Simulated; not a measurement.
# Cr2F12K4Na2, a composed functional: a self-consistent calculation at fixed positions

Program: an electronic-structure code (development build), plane waves with its own PAW datasets. The cell is strained, with displaced atoms. It was generated, and needn't be a real material.

## Input

Lengths are in Å, energies in eV and positions fractional. Keys for the starting density, mixing and convergence are left out.

```yaml
crystal:
  lattice:
    - [-4.247235, 8.373149, 4.467725]
    - [4.26089, 0.185682, 4.110016]
    - [4.158258, 3.997929, 0.288314]
  atoms:
    - { symbol: Cr, position: [0.999372, 0.002747, 0.003737] }
    - { symbol: Cr, position: [0.500313, 0.494551, 0.004344] }
    - { symbol: F, position: [0.382206, 0.610197, 0.237494] }
    - { symbol: F, position: [0.884156, 0.118819, 0.231834] }
    - { symbol: F, position: [0.119422, 0.886544, 0.234623] }
    - { symbol: F, position: [0.619208, 0.392535, 0.225862] }
    - { symbol: F, position: [0.115098, 0.881717, 0.772448] }
    - { symbol: F, position: [0.615244, 0.379686, 0.784557] }
    - { symbol: F, position: [0.391662, 0.61776, 0.755056] }
    - { symbol: F, position: [0.880064, 0.119486, 0.770649] }
    - { symbol: F, position: [0.112262, 0.34368, 0.77018] }
    - { symbol: F, position: [0.613304, 0.845295, 0.774207] }
    - { symbol: F, position: [0.385946, 0.154615, 0.237795] }
    - { symbol: F, position: [0.891586, 0.668267, 0.228048] }
    - { symbol: K, position: [0.129547, 0.385319, 0.252475] }
    - { symbol: K, position: [0.623885, 0.87412, 0.252419] }
    - { symbol: K, position: [0.376425, 0.134362, 0.750851] }
    - { symbol: K, position: [0.875609, 0.624312, 0.746839] }
    - { symbol: Na, position: [0.250329, 0.735514, 0.505662] }
    - { symbol: Na, position: [0.752676, 0.251864, 0.497977] }
kpoints:
  mp_grid: { grid: [2, 4, 4], shift: [0.0, 0.5, 0.0] }
magnetization:
  spin_polarized: false
scf:
  occupations: { method: fermi_dirac }
  lower_state_search: "off"
hamiltonian:
  pseudopotentials: { kind: paw }
  xc: { exchange: slater, correlation: lda }
basis:
  ecutwfc: 420
```

## Result

- Free energy: -25108.9767 eV per cell, -1255.4488 eV per atom (its zero depends on the PAW datasets)
- Energy extrapolated to zero smearing: -25108.5739 eV per cell
- Valence electrons: 166
- k-points at the start of the run: 16
- Spin: not polarised

Electrons near each atom are the smooth valence density's integral over a sphere (radii in Å: Cr 1.40, F 0.96, K 1.40, Na 1.40). The spheres may overlap, only waves up to 11 Å⁻¹ are summed, and the values aren't ionic charges.

| Atom | Electrons |
|---|---|
| Cr 1 | 14.74 |
| Cr 2 | 14.72 |
| F 3 | 6.69 |
| F 4 | 6.69 |
| F 5 | 6.70 |
| F 6 | 6.71 |
| F 7 | 6.68 |
| F 8 | 6.70 |
| F 9 | 6.71 |
| F 10 | 6.70 |
| F 11 | 6.72 |
| F 12 | 6.71 |
| F 13 | 6.72 |
| F 14 | 6.74 |
| K 15 | 7.82 |
| K 16 | 7.83 |
| K 17 | 7.82 |
| K 18 | 7.82 |
| Na 19 | 8.63 |
| Na 20 | 8.59 |

Long-wave Fourier components of the smooth valence density, as its integral over the cell times exp(-iG·r), in electrons:

| h k l | d, Å | Re | Im |
|---|---|---|---|
| 1 0 0 | 9.821 | -0.20 | 0.06 |
| 0 1 1 | 5.092 | 1.41 | -1.36 |
| 1 1 1 | 4.921 | 18.1 | -1.00 |
| 2 0 0 | 4.910 | 17.3 | 0.19 |
| 0 1 0 | 4.778 | -1.24 | -0.48 |
| 1 0 1 | 4.686 | -0.47 | 1.24 |
| 1 -1 0 | 4.618 | 16.4 | 0.65 |
| 0 0 1 | 4.468 | 16.1 | -0.53 |
| 1 -1 -1 | 4.204 | 36.9 | -1.11 |
| 1 1 0 | 4.034 | 37.1 | 1.60 |
| 2 0 1 | 4.025 | 36.4 | -1.56 |
| 2 1 1 | 3.929 | 0.46 | -0.45 |
| 2 -1 0 | 3.760 | -0.73 | -0.10 |
| 1 0 -1 | 3.642 | 0.37 | 1.56 |

This state isn't known to be the ground state.
